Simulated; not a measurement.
# F12Rh2Ag2, PBEsol +U: a self-consistent calculation at fixed positions

Program: an electronic-structure code (development build), plane waves with its own PAW datasets. The cell is a known structure type with other elements put in, at an estimated volume. It was generated, and needn't be a real material.

## Input

Lengths are in Å, energies in eV and positions fractional. Keys for the starting density, mixing and convergence are left out.

```yaml
crystal:
  lattice:
    - [10.21789755, 0.0, 0.0]
    - [-2.43589881, 4.49197427, 0.0]
    - [-0.12453583, -2.967378, 4.76976814]
  atoms:
    - { symbol: F, position: [0.2901, 0.4397, 0.7236] }
    - { symbol: F, position: [0.7901, 0.4397, 0.7236] }
    - { symbol: F, position: [0.2099, 0.5603, 0.2764] }
    - { symbol: F, position: [0.7099, 0.5603, 0.2764] }
    - { symbol: Rh, position: [0.25, 0.0, 0.5], spin: 1.0 }
    - { symbol: Rh, position: [0.75, 0.0, 0.5], spin: 1.0 }
    - { symbol: F, position: [0.13425, 0.8775, 0.7277] }
    - { symbol: F, position: [0.63425, 0.8775, 0.7277] }
    - { symbol: F, position: [0.36575, 0.1225, 0.2723] }
    - { symbol: F, position: [0.86575, 0.1225, 0.2723] }
    - { symbol: F, position: [0.4316, 0.1258, 0.7329] }
    - { symbol: F, position: [0.9316, 0.1258, 0.7329] }
    - { symbol: F, position: [0.0684, 0.8742, 0.2671] }
    - { symbol: F, position: [0.5684, 0.8742, 0.2671] }
    - { symbol: Ag, position: [0.0, 0.0, 0.0] }
    - { symbol: Ag, position: [0.5, 0.0, 0.0] }
kpoints:
  mp_grid: { grid: [2, 5, 4], shift: [0.5, 0.0, 0.0] }
magnetization:
  spin_polarized: true
scf:
  occupations: { method: fermi_dirac, width: 0.089 }
  lower_state_search: "off"
hamiltonian:
  pseudopotentials: { kind: paw }
  xc: pbesol
  hubbard:
    projectors: all-electron-ortho-atomic
    sites: [{ species: Rh, l: d, u_eff: 3.31 }]
basis:
  ecutwfc: 420
```

## Result

- Free energy: -37310.2522 eV per cell, -2331.8908 eV per atom (its zero depends on the PAW datasets)
- Energy extrapolated to zero smearing: -37310.1707 eV per cell
- Valence electrons: 156
- k-points at the start of the run: 20
- Spin: collinear
- Total spin moment of the cell: about 3.9 μB

Electrons near each atom are the smooth valence density's integral over a sphere (radii in Å: F 0.96, Rh 1.40, Ag 1.40). The spheres may overlap, only waves up to 11 Å⁻¹ are summed, and the values aren't ionic charges. The spin moments are the program's own, from other spheres that don't overlap.

| Atom | Electrons | Spin moment, μB |
|---|---|---|
| F 1 | 6.72 | 0.12 |
| F 2 | 6.72 | 0.12 |
| F 3 | 6.72 | 0.12 |
| F 4 | 6.72 | 0.12 |
| Rh 5 | 17.58 | 0.59 |
| Rh 6 | 17.58 | 0.59 |
| F 7 | 6.71 | 0.10 |
| F 8 | 6.71 | 0.10 |
| F 9 | 6.71 | 0.10 |
| F 10 | 6.71 | 0.10 |
| F 11 | 6.71 | 0.10 |
| F 12 | 6.71 | 0.10 |
| F 13 | 6.71 | 0.10 |
| F 14 | 6.71 | 0.10 |
| Ag 15 | 17.95 | 0.46 |
| Ag 16 | 17.95 | 0.46 |

Long-wave Fourier components of the smooth valence density, as its integral over the cell times exp(-iG·r), in electrons:

| h k l | d, Å | Re | Im |
|---|---|---|---|
| 0 0 1 | 4.770 | -6.16 | 0.00 |
| 0 1 -1 | 4.279 | -5.69 | 0.00 |
| 2 0 0 | 4.278 | -4.02 | 0.00 |
| 2 -1 0 | 4.210 | -1.05 | 0.00 |
| 0 1 0 | 3.814 | 64.8 | 0.00 |
| 2 0 -1 | 3.813 | 61.0 | 0.00 |
| 2 -1 1 | 3.724 | 62.0 | 0.00 |
| 0 1 -2 | 2.791 | 34.5 | 0.00 |
| 2 0 1 | 2.790 | 40.0 | 0.00 |
| 2 -1 -1 | 2.788 | 35.2 | 0.00 |
| 2 1 -1 | 2.614 | 17.1 | 0.00 |
| 2 -2 1 | 2.554 | 12.8 | 0.00 |
| 4 -1 0 | 2.554 | 10.2 | 0.00 |
| 0 1 1 | 2.420 | 10.8 | 0.00 |

This state isn't known to be the ground state.
